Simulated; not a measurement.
# Pb3Sc, a composed functional: a self-consistent calculation at fixed positions

Program: an electronic-structure code (development build), plane waves with its own PAW datasets. The cell is a known structure type with other elements put in, then strained and with its atoms displaced. It was generated, and needn't be a real material.

## Input

Lengths are in Å, energies in eV and positions fractional. Keys for the starting density, mixing and convergence are left out.

```yaml
crystal:
  lattice:
    - [4.778163, 0.000878, 0.002026]
    - [0.000878, 4.765248, -0.006629]
    - [0.002026, -0.006629, 4.772485]
  atoms:
    - { symbol: Pb, position: [0.027289, 0.52458, 0.481891] }
    - { symbol: Pb, position: [0.507443, 0.007033, 0.48796] }
    - { symbol: Pb, position: [0.507547, 0.528145, 0.972391] }
    - { symbol: Sc, position: [0.990312, 0.995256, 0.014406] }
kpoints:
  mp_grid: { grid: [4, 4, 4], shift: [0.5, 0.5, 0.5] }
magnetization:
  spin_polarized: false
scf:
  occupations: { method: fermi_dirac }
  lower_state_search: "off"
hamiltonian:
  pseudopotentials: { kind: paw }
  xc: { exchange: { b88: 0.21, rpw86: 0.79 }, correlation: pbe }
basis:
  ecutwfc: 420
```

## Result

- Free energy: -38098.8301 eV per cell, -9524.7075 eV per atom (its zero depends on the PAW datasets)
- Energy extrapolated to zero smearing: -38098.7763 eV per cell
- Valence electrons: 53
- k-points at the start of the run: 32
- Spin: not polarised

Electrons near each atom are the smooth valence density's integral over a sphere (radii in Å: Pb 1.40, Sc 1.40). The spheres may overlap, only waves up to 11 Å⁻¹ are summed, and the values aren't ionic charges.

| Atom | Electrons |
|---|---|
| Pb 1 | 12.08 |
| Pb 2 | 12.08 |
| Pb 3 | 12.08 |
| Sc 4 | 9.39 |

Long-wave Fourier components of the smooth valence density, as its integral over the cell times exp(-iG·r), in electrons:

| h k l | d, Å | Re | Im |
|---|---|---|---|
| 1 0 0 | 4.778 | -2.31 | -0.28 |
| 0 0 1 | 4.772 | -2.25 | -0.96 |
| 0 1 0 | 4.765 | -1.88 | 3.29 |
| 1 0 1 | 3.378 | -1.48 | -0.54 |
| 0 1 -1 | 3.377 | -1.33 | 2.54 |
| 1 0 -1 | 3.375 | -1.15 | 4.24 |
| 1 1 0 | 3.375 | -1.31 | 2.25 |
| 1 -1 0 | 3.373 | -1.62 | 1.44 |
| 0 1 1 | 3.367 | -1.56 | -0.98 |
| 1 -1 1 | 2.758 | 25.9 | 2.80 |
| 1 1 -1 | 2.757 | 24.9 | -5.55 |
| 1 1 1 | 2.754 | 26.0 | -1.86 |
| 1 -1 -1 | 2.751 | 26.0 | -1.00 |
| 2 0 0 | 2.389 | 21.5 | -2.34 |

This state isn't known to be the ground state.
